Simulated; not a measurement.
# Ni3O2, a composed functional: a self-consistent calculation at fixed positions

Program: an electronic-structure code (development build), plane waves with its own PAW datasets. The cell is a known structure type with other elements put in, then strained and with its atoms displaced. It was generated, and needn't be a real material.

## Input

Lengths are in Å, energies in eV and positions fractional. Keys for the starting density, mixing and convergence are left out.

```yaml
crystal:
  lattice:
    - [2.703173, 0.011109, 0.018762]
    - [-1.296689, 0.760599, 7.194564]
    - [1.341965, -2.263857, 0.006337]
  atoms:
    - { symbol: Ni, position: [0.229155, 0.648805, 0.21423] }
    - { symbol: Ni, position: [0.80706, 0.369715, 0.777005] }
    - { symbol: O, position: [0.435952, 0.125376, 0.346384] }
    - { symbol: O, position: [0.633295, 0.875224, 0.619972] }
    - { symbol: Ni, position: [0.019379, 0.997965, 0.982977] }
kpoints:
  mp_grid: { grid: [8, 3, 8], shift: [0.0, 0.0, 0.0] }
magnetization:
  spin_polarized: false
scf:
  occupations: { method: tetrahedron }
  lower_state_search: "off"
hamiltonian:
  pseudopotentials: { kind: paw }
  xc: { exchange: { rpw86: 0.32, rpbe: 0.68 }, correlation: lyp }
basis:
  ecutwfc: 420
```

## Result

- Free energy: -18693.4853 eV per cell, -3738.6971 eV per atom (its zero depends on the PAW datasets)
- Valence electrons: 66
- k-points at the start of the run: 98
- Spin: not polarised

Electrons near each atom are the smooth valence density's integral over a sphere (radii in Å: Ni 1.38, O 0.95). The spheres may overlap, only waves up to 11 Å⁻¹ are summed, and the values aren't ionic charges.

| Atom | Electrons |
|---|---|
| Ni 1 | 17.66 |
| Ni 2 | 17.58 |
| O 3 | 5.88 |
| O 4 | 5.93 |
| Ni 5 | 20.64 |

Long-wave Fourier components of the smooth valence density, as its integral over the cell times exp(-iG·r), in electrons:

| h k l | d, Å | Re | Im |
|---|---|---|---|
| 0 1 0 | 7.202 | 3.18 | 1.46 |
| 0 2 0 | 3.601 | 9.38 | 0.96 |
| 0 3 0 | 2.401 | 27.2 | -3.14 |
| 1 0 0 | 2.321 | 11.5 | -0.81 |
| 1 -1 1 | 2.298 | 12.9 | 0.02 |
| 1 -1 0 | 2.272 | -10.5 | -0.15 |
| 1 0 1 | 2.268 | -8.65 | 1.55 |
| 0 0 1 | 2.256 | 11.4 | 0.86 |
| 0 1 -1 | 2.222 | -8.13 | 0.59 |
| 1 1 0 | 2.151 | 17.5 | -2.00 |
| 1 -2 1 | 2.119 | 17.3 | 0.64 |
| 0 1 1 | 2.090 | 18.0 | 0.21 |
| 1 1 1 | 2.049 | 34.8 | -3.39 |
| 1 -2 0 | 2.040 | 33.6 | -2.28 |

This state isn't known to be the ground state.
